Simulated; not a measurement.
# Pt3Zn, HSE06: a self-consistent calculation at fixed positions

Program: an electronic-structure code (development build), plane waves with its own PAW datasets. The cell is strained, with displaced atoms. It was generated, and needn't be a real material.

## Input

Lengths are in Å, energies in eV and positions fractional. Keys for the starting density, mixing and convergence are left out.

```yaml
crystal:
  lattice:
    - [4.017324, 0.024918, -0.108418]
    - [0.024918, 3.832867, 0.026119]
    - [-0.108418, 0.026119, 3.709491]
  atoms:
    - { symbol: Pt, position: [0.94365, 0.506241, 0.632329] }
    - { symbol: Pt, position: [0.534295, 0.968568, 0.518647] }
    - { symbol: Pt, position: [0.526804, 0.510232, 0.956951] }
    - { symbol: Zn, position: [0.073669, 0.001312, 0.974911] }
kpoints:
  mp_grid: { grid: [3, 3, 3], shift: [0, 0, 0] }
magnetization:
  spin_polarized: false
scf:
  occupations: { method: gaussian, width: 0.0334 }
hamiltonian:
  pseudopotentials: { kind: paw }
  xc: hse06
basis:
  ecutwfc: 420
```

## Result

The hybrid ran on the mesh above. Its free energy and density were then corrected to a 5×5×5 mesh, by adding the change that a PBE run showed between the two meshes.

- Free energy: -40891.3021 eV per cell, -10222.8255 eV per atom (its zero depends on the PAW datasets)
- Valence electrons: 66
- k-points at the start of the run: 14
- Spin: not polarised

Electrons near each atom are the smooth valence density's integral over a sphere (radii in Å: Pt 1.40, Zn 1.40). The spheres may overlap, only waves up to 11 Å⁻¹ are summed, and the values aren't ionic charges.

| Atom | Electrons |
|---|---|
| Pt 1 | 17.87 |
| Pt 2 | 17.46 |
| Pt 3 | 17.81 |
| Zn 4 | 11.89 |

Long-wave Fourier components of the smooth valence density, as its integral over the cell times exp(-iG·r), in electrons:

| h k l | d, Å | Re | Im |
|---|---|---|---|
| 1 0 0 | 4.012 | -5.12 | 5.44 |
| 0 1 0 | 3.832 | -3.73 | 3.84 |
| 0 0 1 | 3.705 | 0.21 | 15.9 |
| 1 0 -1 | 2.802 | 3.74 | -10.9 |
| 1 1 0 | 2.790 | -2.71 | -8.99 |
| 1 -1 0 | 2.753 | -1.23 | -4.38 |
| 0 1 1 | 2.683 | -5.13 | -9.01 |
| 1 0 1 | 2.649 | -1.44 | -2.03 |
| 0 1 -1 | 2.645 | -3.70 | 5.66 |
| 1 -1 -1 | 2.264 | 23.0 | -1.86 |
| 1 1 -1 | 2.260 | 23.4 | -0.06 |
| 1 1 1 | 2.199 | 27.8 | -6.52 |
| 1 -1 1 | 2.160 | 26.4 | -7.55 |
| 2 0 0 | 2.006 | 20.6 | -5.72 |

This state isn't known to be the ground state.
